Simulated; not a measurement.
# LiAs2Ni2, a composed functional: a self-consistent calculation at fixed positions

Program: an electronic-structure code (development build), plane waves with its own PAW datasets. The cell is a known structure type with other elements put in, then strained and with its atoms displaced. It was generated, and needn't be a real material.

## Input

Lengths are in Å, energies in eV and positions fractional. Keys for the starting density, mixing and convergence are left out.

```yaml
crystal:
  lattice:
    - [-0.081749, 3.99366, -0.033387]
    - [3.691776, -0.081749, 0.083005]
    - [1.703551, 1.996767, -4.73708]
  atoms:
    - { symbol: Li, position: [0.003596, 0.961738, 0.994776] }
    - { symbol: As, position: [0.388759, 0.379952, 0.240655] }
    - { symbol: As, position: [0.609856, 0.67924, 0.77889] }
    - { symbol: Ni, position: [0.746953, 0.252645, 0.496753] }
    - { symbol: Ni, position: [0.254226, 0.682592, 0.50424] }
kpoints:
  mp_grid: { grid: [5, 5, 4], shift: [0.5, 0.5, 0.0] }
magnetization:
  spin_polarized: false
scf:
  occupations: { method: fermi_dirac }
  lower_state_search: "off"
hamiltonian:
  pseudopotentials: { kind: paw }
  xc: { exchange: r2scan, correlation: pbesol }
basis:
  ecutwfc: 500
```

## Result

- Free energy: -21646.2468 eV per cell, -4329.2494 eV per atom (its zero depends on the PAW datasets)
- Energy extrapolated to zero smearing: -21646.2037 eV per cell
- Valence electrons: 69
- k-points at the start of the run: 51
- Spin: not polarised

Electrons near each atom are the smooth valence density's integral over a sphere (radii in Å: Li 1.40, As 1.40, Ni 1.38). The spheres may overlap, only waves up to 11 Å⁻¹ are summed, and the values aren't ionic charges.

| Atom | Electrons |
|---|---|
| Li 1 | 2.67 |
| As 2 | 14.94 |
| As 3 | 14.70 |
| Ni 4 | 18.15 |
| Ni 5 | 18.26 |

Long-wave Fourier components of the smooth valence density, as its integral over the cell times exp(-iG·r), in electrons:

| h k l | d, Å | Re | Im |
|---|---|---|---|
| 0 0 1 | 4.758 | -26.7 | -0.01 |
| 1 0 1 | 3.700 | -13.1 | 0.96 |
| 1 0 0 | 3.660 | -16.0 | -0.12 |
| 0 1 0 | 3.489 | -17.1 | 1.59 |
| 0 1 1 | 3.389 | -10.9 | 6.30 |
| 1 -1 0 | 2.767 | -5.13 | 8.32 |
| 1 1 1 | 2.653 | -5.55 | -8.92 |
| 1 0 2 | 2.502 | 10.4 | -1.15 |
| 1 0 -1 | 2.465 | 11.1 | 0.53 |
| 0 1 -1 | 2.458 | 20.0 | -0.05 |
| 1 -1 1 | 2.438 | 22.4 | -5.60 |
| 0 0 2 | 2.379 | 9.09 | 2.02 |
| 0 1 2 | 2.355 | 3.45 | -2.29 |
| 1 -1 -1 | 2.348 | 30.0 | -3.74 |

This state isn't known to be the ground state.
